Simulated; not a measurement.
# As2B2Nb2P, LDA: a self-consistent calculation at fixed positions

Program: an electronic-structure code (development build), plane waves with its own PAW datasets. The cell is a crystal's, with a point defect. It was generated, and needn't be a real material.

## Input

Lengths are in Å, energies in eV and positions fractional. Keys for the starting density, mixing and convergence are left out.

```yaml
crystal:
  lattice:
    - [3.627525, -0.081337, -0.080018]
    - [-0.081337, 3.606258, -0.011825]
    - [-0.181069, -0.026759, 7.784303]
  atoms:
    - { symbol: As, position: [0.254399, 0.255966, 0.616807] }
    - { symbol: As, position: [0.766462, 0.74891, 0.372011] }
    - { symbol: B, position: [0.745256, 0.2387, 0.996984] }
    - { symbol: B, position: [0.258834, 0.78294, 0.983499] }
    - { symbol: Nb, position: [0.239474, 0.289666, 0.241] }
    - { symbol: Nb, position: [0.740538, 0.752789, 0.742548] }
    - { symbol: P, position: [0.734176, 0.729043, 0.02424] }
kpoints:
  mp_grid: { grid: [5, 5, 3], shift: [0.0, 0.0, 0.0] }
magnetization:
  spin_polarized: false
scf:
  occupations: { method: fermi_dirac }
  lower_state_search: "off"
hamiltonian:
  pseudopotentials: { kind: paw }
  xc: lda
basis:
  ecutwfc: 420
```

## Result

- Free energy: -19455.9636 eV per cell, -2779.4234 eV per atom (its zero depends on the PAW datasets)
- Energy extrapolated to zero smearing: -19455.9314 eV per cell
- Valence electrons: 67
- k-points at the start of the run: 38
- Spin: not polarised

Electrons near each atom are the smooth valence density's integral over a sphere (radii in Å: As 1.40, B 1.15, Nb 1.40, P 1.39). The spheres may overlap, only waves up to 11 Å⁻¹ are summed, and the values aren't ionic charges.

| Atom | Electrons |
|---|---|
| As 1 | 14.17 |
| As 2 | 14.21 |
| B 3 | 3.19 |
| B 4 | 3.11 |
| Nb 5 | 11.27 |
| Nb 6 | 11.55 |
| P 7 | 6.33 |

Long-wave Fourier components of the smooth valence density, as its integral over the cell times exp(-iG·r), in electrons:

| h k l | d, Å | Re | Im |
|---|---|---|---|
| 0 0 1 | 7.778 | -10.4 | -0.98 |
| 0 0 2 | 3.889 | -9.93 | -2.01 |
| 1 0 0 | 3.622 | 0.49 | 2.45 |
| 0 1 0 | 3.603 | -2.23 | 2.69 |
| 1 0 -1 | 3.342 | -1.13 | 3.95 |
| 0 1 -1 | 3.280 | 0.03 | 0.00 |
| 0 1 1 | 3.259 | 0.74 | 3.65 |
| 1 0 1 | 3.228 | -0.39 | -0.01 |
| 1 0 -2 | 2.713 | 17.8 | -1.18 |
| 0 1 -2 | 2.654 | 19.8 | -0.77 |
| 0 1 2 | 2.632 | -16.8 | 0.22 |
| 1 -1 0 | 2.614 | 28.5 | 1.22 |
| 0 0 3 | 2.593 | 15.1 | 1.07 |
| 1 0 2 | 2.592 | -18.0 | 1.16 |

This state isn't known to be the ground state.
